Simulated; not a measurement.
# RbZn4Al3, PBE: a self-consistent calculation at fixed positions

Program: an electronic-structure code (development build), plane waves with its own PAW datasets. The cell is a known structure type with other elements put in, at an estimated volume. It was generated, and needn't be a real material.

## Input

Lengths are in Å, energies in eV and positions fractional. Keys for the starting density, mixing and convergence are left out.

```yaml
crystal:
  lattice:
    - [3.966641, 0.0, 0.0]
    - [0.0, 3.966641, 0.0]
    - [0.0, 0.0, 9.84671]
  atoms:
    - { symbol: Rb, position: [0.0, 0.0, 0.5] }
    - { symbol: Zn, position: [0.0, 0.5, 0.15912] }
    - { symbol: Zn, position: [0.5, 0.0, 0.15912] }
    - { symbol: Zn, position: [0.0, 0.5, 0.84088] }
    - { symbol: Zn, position: [0.5, 0.0, 0.84088] }
    - { symbol: Al, position: [0.5, 0.5, 0.29233] }
    - { symbol: Al, position: [0.5, 0.5, 0.70767] }
    - { symbol: Al, position: [0.0, 0.0, 0.0] }
kpoints:
  mp_grid: { grid: [5, 5, 2], shift: [0.5, 0.5, 0.5] }
magnetization:
  spin_polarized: false
scf:
  occupations: { method: fermi_dirac, width: 0.0407 }
  lower_state_search: "off"
hamiltonian:
  pseudopotentials: { kind: paw }
  xc: pbe
basis:
  ecutwfc: 420
```

## Result

- Free energy: -18153.2849 eV per cell, -2269.1606 eV per atom (its zero depends on the PAW datasets)
- Energy extrapolated to zero smearing: -18153.2679 eV per cell
- Valence electrons: 66
- k-points at the start of the run: 6
- Spin: not polarised

Electrons near each atom are the smooth valence density's integral over a sphere (radii in Å: Rb 1.40, Zn 1.40, Al 1.40). The spheres may overlap, only waves up to 11 Å⁻¹ are summed, and the values aren't ionic charges.

| Atom | Electrons |
|---|---|
| Rb 1 | 7.49 |
| Zn 2 | 11.53 |
| Zn 3 | 11.53 |
| Zn 4 | 11.53 |
| Zn 5 | 11.53 |
| Al 6 | 2.26 |
| Al 7 | 2.26 |
| Al 8 | 2.44 |

Long-wave Fourier components of the smooth valence density, as its integral over the cell times exp(-iG·r), in electrons:

| h k l | d, Å | Re | Im |
|---|---|---|---|
| 0 0 1 | 9.847 | 18.0 | 0.00 |
| 0 0 2 | 4.923 | -12.0 | 0.00 |
| 0 1 0 | 3.967 | 4.34 | 0.00 |
| 1 0 0 | 3.967 | 4.34 | 0.00 |
| 0 1 1 | 3.679 | -3.72 | 0.00 |
| 0 1 -1 | 3.679 | -3.72 | 0.00 |
| 1 0 1 | 3.679 | -3.72 | 0.00 |
| 1 0 -1 | 3.679 | -3.72 | 0.00 |
| 0 0 3 | 3.282 | -37.8 | 0.00 |
| 0 1 2 | 3.089 | 5.80 | 0.00 |
| 0 1 -2 | 3.089 | 5.80 | 0.00 |
| 1 0 2 | 3.089 | 5.80 | 0.00 |
| 1 0 -2 | 3.089 | 5.80 | 0.00 |
| 1 1 0 | 2.805 | -27.5 | 0.00 |

This state isn't known to be the ground state.
